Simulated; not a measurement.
# Cs2NaVF6, r2SCAN: a self-consistent calculation at fixed positions

Program: an electronic-structure code (development build), plane waves with its own PAW datasets. The cell is a known structure type with other elements put in, then strained and with its atoms displaced. It was generated, and needn't be a real material.

## Input

Lengths are in Å, energies in eV and positions fractional. Keys for the starting density, mixing and convergence are left out.

```yaml
crystal:
  lattice:
    - [0.015941, 4.635861, 4.678674]
    - [4.713963, -0.05184, 4.746454]
    - [4.553419, 4.543098, 0.108704]
  atoms:
    - { symbol: Cs, position: [0.226442, 0.276058, 0.256915] }
    - { symbol: Cs, position: [0.684015, 0.710092, 0.767314] }
    - { symbol: Na, position: [0.516187, 0.486921, 0.478713] }
    - { symbol: V, position: [0.976529, 0.985936, 0.009338] }
    - { symbol: F, position: [0.263446, 0.705395, 0.825898] }
    - { symbol: F, position: [0.71606, 0.220921, 0.792146] }
    - { symbol: F, position: [0.801953, 0.209371, 0.209863] }
    - { symbol: F, position: [0.227789, 0.713132, 0.25692] }
    - { symbol: F, position: [0.738445, 0.803776, 0.201332] }
    - { symbol: F, position: [0.22418, 0.211056, 0.819617] }
kpoints:
  mp_grid: { grid: [4, 4, 4], shift: [0.0, 0.0, 0.5] }
magnetization:
  spin_polarized: false
scf:
  occupations: { method: fermi_dirac }
  lower_state_search: "off"
hamiltonian:
  pseudopotentials: { kind: paw }
  xc: r2scan
basis:
  ecutwfc: 500
```

## Result

- Free energy: -20646.7398 eV per cell, -2064.6740 eV per atom (its zero depends on the PAW datasets)
- Energy extrapolated to zero smearing: -20646.5709 eV per cell
- Valence electrons: 82
- k-points at the start of the run: 32
- Spin: not polarised

Electrons near each atom are the smooth valence density's integral over a sphere (radii in Å: Cs 1.40, Na 1.40, V 1.40, F 0.96). The spheres may overlap, only waves up to 11 Å⁻¹ are summed, and the values aren't ionic charges.

| Atom | Electrons |
|---|---|
| Cs 1 | 6.69 |
| Cs 2 | 6.70 |
| Na 3 | 8.18 |
| V 4 | 11.82 |
| F 5 | 6.70 |
| F 6 | 6.68 |
| F 7 | 6.70 |
| F 8 | 6.68 |
| F 9 | 6.70 |
| F 10 | 6.67 |

Long-wave Fourier components of the smooth valence density, as the integral over the cell of the density times exp(-iG·r), in electrons:

| h k l | d, Å | Re | Im |
|---|---|---|---|
| 0 1 0 | 5.457 | 3.65 | -0.11 |
| 1 1 1 | 5.375 | 10.2 | 1.96 |
| 1 0 0 | 5.352 | 2.89 | 1.44 |
| 0 0 1 | 5.210 | 14.1 | -2.67 |
| 1 1 0 | 4.655 | 20.3 | 3.75 |
| 0 1 1 | 4.622 | 20.5 | -0.40 |
| 1 0 1 | 4.614 | 18.2 | -4.65 |
| 1 2 1 | 3.344 | 9.40 | 8.39 |
| 1 -1 0 | 3.318 | 11.6 | 8.43 |
| 2 1 1 | 3.293 | 9.60 | -2.80 |
| 0 1 -1 | 3.261 | 12.1 | 1.46 |
| 1 0 -1 | 3.219 | 11.6 | 5.25 |
| 1 1 2 | 3.215 | 11.4 | 3.82 |
| 0 2 1 | 2.840 | 0.88 | -3.27 |

This state isn't known to be the ground state.
